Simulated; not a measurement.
# PbO3Ti, a composed functional: a self-consistent calculation at fixed positions

Program: an electronic-structure code (development build), plane waves with its own PAW datasets. The cell is a known structure type with other elements put in, then strained and with its atoms displaced. It was generated, and needn't be a real material.

## Input

Lengths are in Å, energies in eV and positions fractional. Keys for the starting density, mixing and convergence are left out.

```yaml
crystal:
  lattice:
    - [2.848834, 2.908832, 0.054217]
    - [2.793241, -2.853304, -0.035395]
    - [-0.013211, -0.062822, -3.985589]
  atoms:
    - { symbol: Pb, position: [0.996344, 0.997776, 0.987495] }
    - { symbol: O, position: [0.483624, 0.029233, 0.49079] }
    - { symbol: O, position: [0.961378, 0.523927, 0.502702] }
    - { symbol: O, position: [0.477348, 0.523301, 0.995269] }
    - { symbol: Ti, position: [0.476457, 0.52981, 0.499384], spin: 1.0 }
kpoints:
  mp_grid: { grid: [3, 3, 3], shift: [0, 0, 0] }
magnetization:
  spin_polarized: true
scf:
  occupations: { method: gaussian, width: 0.0352 }
hamiltonian:
  pseudopotentials: { kind: paw }
  xc:
    exchange: pbe
    correlation: pbe
    exx: { coeff: 0.322, omega: 0.206 }
basis:
  ecutwfc: 420
```

## Result

The hybrid ran on the mesh above. Its free energy and density were then corrected to a 5×5×5 mesh, by adding the change that a PBE run showed between the two meshes.

- Free energy: -16115.2928 eV per cell, -3223.0586 eV per atom (its zero depends on the PAW datasets)
- Valence electrons: 44
- k-points at the start of the run: 14
- Spin: collinear, with every site's spin moment under 0.01 μB

Electrons near each atom are the smooth valence density's integral over a sphere (radii in Å: Pb 1.40, O 0.95, Ti 1.40). The spheres may overlap, only waves up to 11 Å⁻¹ are summed, and the values aren't ionic charges.

| Atom | Electrons |
|---|---|
| Pb 1 | 11.71 |
| O 2 | 5.72 |
| O 3 | 5.70 |
| O 4 | 5.72 |
| Ti 5 | 11.48 |

Long-wave Fourier components of the smooth valence density, as the integral over the cell of the density times exp(-iG·r), in electrons:

| h k l | d, Å | Re | Im |
|---|---|---|---|
| 1 0 0 | 4.069 | -4.29 | -1.05 |
| 0 1 0 | 3.992 | -4.12 | 2.29 |
| 0 0 1 | 3.984 | -4.32 | 0.65 |
| 1 0 -1 | 2.885 | 9.61 | -0.86 |
| 1 -1 0 | 2.880 | 9.46 | 0.62 |
| 0 1 1 | 2.845 | 9.24 | -0.27 |
| 1 1 0 | 2.821 | 9.34 | -0.09 |
| 1 0 1 | 2.810 | 9.28 | 0.68 |
| 0 1 -1 | 2.796 | 9.24 | -0.49 |
| 1 -1 -1 | 2.369 | 10.9 | 1.07 |
| 1 1 -1 | 2.309 | 10.7 | -0.21 |
| 1 -1 1 | 2.300 | 10.4 | 2.34 |
| 1 1 1 | 2.295 | 10.7 | 1.11 |
| 2 0 0 | 2.035 | 17.9 | 4.58 |

This state isn't known to be the ground state. A hybrid can settle in a wrong state on a partly filled d or f shell, so these values are doubtful.
